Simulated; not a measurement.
# Cu4Sn5Sm2, PBE: a self-consistent calculation at fixed positions

Program: an electronic-structure code (development build), plane waves with its own PAW datasets. The cell is strained, with displaced atoms. It was generated, and needn't be a real material.

## Input

Lengths are in Å, energies in eV and positions fractional. Keys for the starting density, mixing and convergence are left out.

```yaml
crystal:
  lattice:
    - [0.092316, 4.587402, -0.084424]
    - [4.457054, 0.092316, -0.061168]
    - [2.447747, 2.578716, -12.800639]
  atoms:
    - { symbol: Cu, position: [0.444102, 0.418901, 0.125862] }
    - { symbol: Sn, position: [0.145539, 0.152054, 0.700421] }
    - { symbol: Cu, position: [0.543236, 0.503543, 0.919551] }
    - { symbol: Sm, position: [0.680518, 0.689984, 0.634242] }
    - { symbol: Sm, position: [0.993501, 0.035438, 0.991931] }
    - { symbol: Sn, position: [0.297235, 0.779767, 0.424264] }
    - { symbol: Sn, position: [0.796021, 0.296805, 0.425392] }
    - { symbol: Sn, position: [0.420519, 0.915125, 0.196271] }
    - { symbol: Sn, position: [0.917743, 0.426344, 0.206463] }
    - { symbol: Cu, position: [0.088957, 0.598109, 0.815821] }
    - { symbol: Cu, position: [0.612919, 0.094909, 0.806033] }
kpoints:
  mp_grid: { grid: [4, 4, 2], shift: [0.5, 0.0, 0.0] }
magnetization:
  spin_polarized: false
scf:
  occupations: { method: fermi_dirac }
  lower_state_search: "off"
hamiltonian:
  pseudopotentials: { kind: paw }
  xc: pbe
basis:
  ecutwfc: 420
```

## Result

- Free energy: -73103.1457 eV per cell, -6645.7405 eV per atom (its zero depends on the PAW datasets)
- Energy extrapolated to zero smearing: -73102.2716 eV per cell
- Valence electrons: 178
- k-points at the start of the run: 16
- Spin: not polarised

Electrons near each atom are the smooth valence density's integral over a sphere (radii in Å: Cu 1.40, Sn 1.40, Sm 1.40). The spheres may overlap, only waves up to 11 Å⁻¹ are summed, and the values aren't ionic charges.

| Atom | Electrons |
|---|---|
| Cu 1 | 18.92 |
| Sn 2 | 12.37 |
| Cu 3 | 18.38 |
| Sm 4 | 13.66 |
| Sm 5 | 13.62 |
| Sn 6 | 12.17 |
| Sn 7 | 12.21 |
| Sn 8 | 12.46 |
| Sn 9 | 12.38 |
| Cu 10 | 18.45 |
| Cu 11 | 18.46 |

Long-wave Fourier components of the smooth valence density, as the integral over the cell of the density times exp(-iG·r), in electrons:

| h k l | d, Å | Re | Im |
|---|---|---|---|
| 0 0 1 | 12.718 | 28.5 | 17.5 |
| 0 0 2 | 6.359 | -19.9 | 8.50 |
| 1 0 1 | 4.538 | -19.5 | 3.34 |
| 1 0 0 | 4.481 | -17.2 | 3.53 |
| 0 1 1 | 4.406 | -16.8 | -4.51 |
| 0 1 0 | 4.367 | -19.3 | -7.06 |
| 0 0 3 | 4.239 | -31.6 | -14.4 |
| 1 0 2 | 4.094 | -7.27 | 12.8 |
| 0 1 2 | 3.986 | -6.32 | 3.26 |
| 1 0 -1 | 3.971 | -3.88 | -11.1 |
| 0 1 -1 | 3.901 | -7.32 | -17.4 |
| 1 0 3 | 3.468 | 3.41 | -1.09 |
| 0 1 3 | 3.395 | 4.14 | -9.34 |
| 1 0 -2 | 3.345 | 2.57 | -1.56 |

This state isn't known to be the ground state. Spin polarisation was switched off, and a magnetic state may lie much lower.
